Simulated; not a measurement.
# BaIrO3, PBEsol with spin-orbit coupling: a self-consistent calculation at fixed positions

Program: an electronic-structure code (development build), plane waves with its own PAW datasets. The cell is strained, with displaced atoms. It was generated, and needn't be a real material.

## Input

Lengths are in Å, energies in eV and positions fractional. Keys for the starting density, mixing and convergence are left out.

```yaml
crystal:
  lattice:
    - [3.952426, -0.007203, 0.006508]
    - [-0.007203, 3.943555, 0.008812]
    - [0.006508, 0.008812, 3.94587]
  atoms:
    - { symbol: Ba, position: [0.526763, 0.493029, 0.463471] }
    - { symbol: Ir, position: [0.033101, 0.986785, 0.012986] }
    - { symbol: O, position: [0.983582, 0.462565, 0.003575] }
    - { symbol: O, position: [0.527361, 0.948446, 0.984394] }
    - { symbol: O, position: [0.056104, 0.052406, 0.468018] }
kpoints:
  mp_grid: { grid: [5, 5, 5], shift: [0.5, 0.0, 0.0] }
magnetization:
  noncollinear: true
  spin_orbit: true
scf:
  occupations: { method: fermi_dirac }
hamiltonian:
  pseudopotentials: { kind: paw_fr }
  xc: pbesol
basis:
  ecutwfc: 420
```

## Result

- Free energy: -19379.9171 eV per cell, -3875.9834 eV per atom (its zero depends on the PAW datasets)
- Energy extrapolated to zero smearing: -19379.8728 eV per cell
- Valence electrons: 45
- k-points at the start of the run: 63
- Spin: spinor wavefunctions, with every site's spin moment under 0.01 μB

Electrons near each atom are the smooth valence density's integral over a sphere (radii in Å: Ba 1.40, Ir 1.40, O 0.95). The spheres may overlap, only waves up to 11 Å⁻¹ are summed, and the values aren't ionic charges.

| Atom | Electrons |
|---|---|
| Ba 1 | 7.51 |
| Ir 2 | 16.80 |
| O 3 | 5.77 |
| O 4 | 5.74 |
| O 5 | 5.80 |

Long-wave Fourier components of the smooth valence density, as its integral over the cell times exp(-iG·r), in electrons:

| h k l | d, Å | Re | Im |
|---|---|---|---|
| 1 0 0 | 3.952 | 11.5 | -1.97 |
| 0 0 1 | 3.946 | 12.1 | -2.79 |
| 0 1 0 | 3.943 | 11.5 | -0.44 |
| 1 0 1 | 2.797 | 7.48 | -1.11 |
| 1 -1 0 | 2.797 | 7.93 | -0.76 |
| 0 1 1 | 2.796 | 7.47 | 2.23 |
| 1 0 -1 | 2.788 | 8.23 | 1.64 |
| 1 1 0 | 2.787 | 7.02 | -6.27 |
| 0 1 -1 | 2.783 | 8.18 | 2.98 |
| 1 -1 -1 | 2.283 | -4.49 | 2.41 |
| 1 1 1 | 2.282 | -4.67 | -2.00 |
| 1 -1 1 | 2.281 | -5.34 | -1.36 |
| 1 1 -1 | 2.270 | -3.57 | 1.56 |
| 2 0 0 | 1.976 | 13.8 | -4.83 |

This state isn't known to be the ground state.
